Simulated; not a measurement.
# Lu2ScSiGa2Mn3, r2SCAN: a self-consistent calculation at fixed positions

Program: an electronic-structure code (development build), plane waves with its own PAW datasets. The cell is a crystal's, with a point defect. It was generated, and needn't be a real material.

## Input

Lengths are in Å, energies in eV and positions fractional. Keys for the starting density, mixing and convergence are left out.

```yaml
crystal:
  lattice:
    - [3.389543, 5.778874, 0.018229]
    - [-3.453433, 5.815761, 0.059677]
    - [-0.025294, 0.027449, 4.064321]
  atoms:
    - { symbol: Lu, position: [0.582608, 0.38931, 0.532732] }
    - { symbol: Lu, position: [0.45112, 0.967002, 0.561652] }
    - { symbol: Sc, position: [0.024823, 0.536423, 0.52695] }
    - { symbol: Si, position: [0.97786, 0.031363, 0.375209] }
    - { symbol: Ga, position: [0.281075, 0.340164, 0.004839] }
    - { symbol: Ga, position: [0.666124, 0.673565, 0.0127] }
    - { symbol: Mn, position: [0.270786, 0.780711, 0.972677] }
    - { symbol: Mn, position: [0.781465, 0.977882, 0.989578] }
    - { symbol: Mn, position: [0.957772, 0.267399, 0.014016] }
kpoints:
  mp_grid: { grid: [3, 3, 5], shift: [0.5, 0.0, 0.5] }
magnetization:
  spin_polarized: false
scf:
  occupations: { method: fermi_dirac }
  lower_state_search: "off"
hamiltonian:
  pseudopotentials: { kind: paw }
  xc: r2scan
basis:
  ecutwfc: 500
```

## Result

- Free energy: -51557.2660 eV per cell, -5728.5851 eV per atom (its zero depends on the PAW datasets)
- Energy extrapolated to zero smearing: -51557.0687 eV per cell
- Valence electrons: 136
- k-points at the start of the run: 23
- Spin: not polarised

Electrons near each atom are the smooth valence density's integral over a sphere (radii in Å: Lu 1.40, Sc 1.40, Si 1.40, Ga 1.40, Mn 1.40). The spheres may overlap, only waves up to 11 Å⁻¹ are summed, and the values aren't ionic charges.

| Atom | Electrons |
|---|---|
| Lu 1 | 22.93 |
| Lu 2 | 23.03 |
| Sc 3 | 9.55 |
| Si 4 | 3.82 |
| Ga 5 | 12.34 |
| Ga 6 | 12.55 |
| Mn 7 | 14.40 |
| Mn 8 | 14.55 |
| Mn 9 | 14.79 |

Long-wave Fourier components of the smooth valence density, as its integral over the cell times exp(-iG·r), in electrons:

| h k l | d, Å | Re | Im |
|---|---|---|---|
| 0 1 0 | 5.921 | 1.40 | -6.00 |
| 1 0 0 | 5.865 | -22.7 | 5.31 |
| 1 1 0 | 5.797 | -2.10 | -9.70 |
| 0 0 1 | 4.064 | 10.2 | 12.1 |
| 1 -1 0 | 3.421 | -10.3 | 5.39 |
| 1 2 0 | 3.381 | -5.84 | -8.69 |
| 0 1 1 | 3.378 | 2.94 | 11.8 |
| 2 1 0 | 3.349 | -2.78 | 11.1 |
| 1 1 1 | 3.349 | 3.65 | -4.38 |
| 1 0 -1 | 3.346 | 26.2 | 9.39 |
| 1 0 1 | 3.335 | 31.0 | -11.4 |
| 0 1 -1 | 3.324 | 7.06 | 4.90 |
| 1 1 -1 | 3.307 | 2.28 | 0.04 |
| 0 2 0 | 2.960 | 6.35 | 30.3 |

This state isn't known to be the ground state.
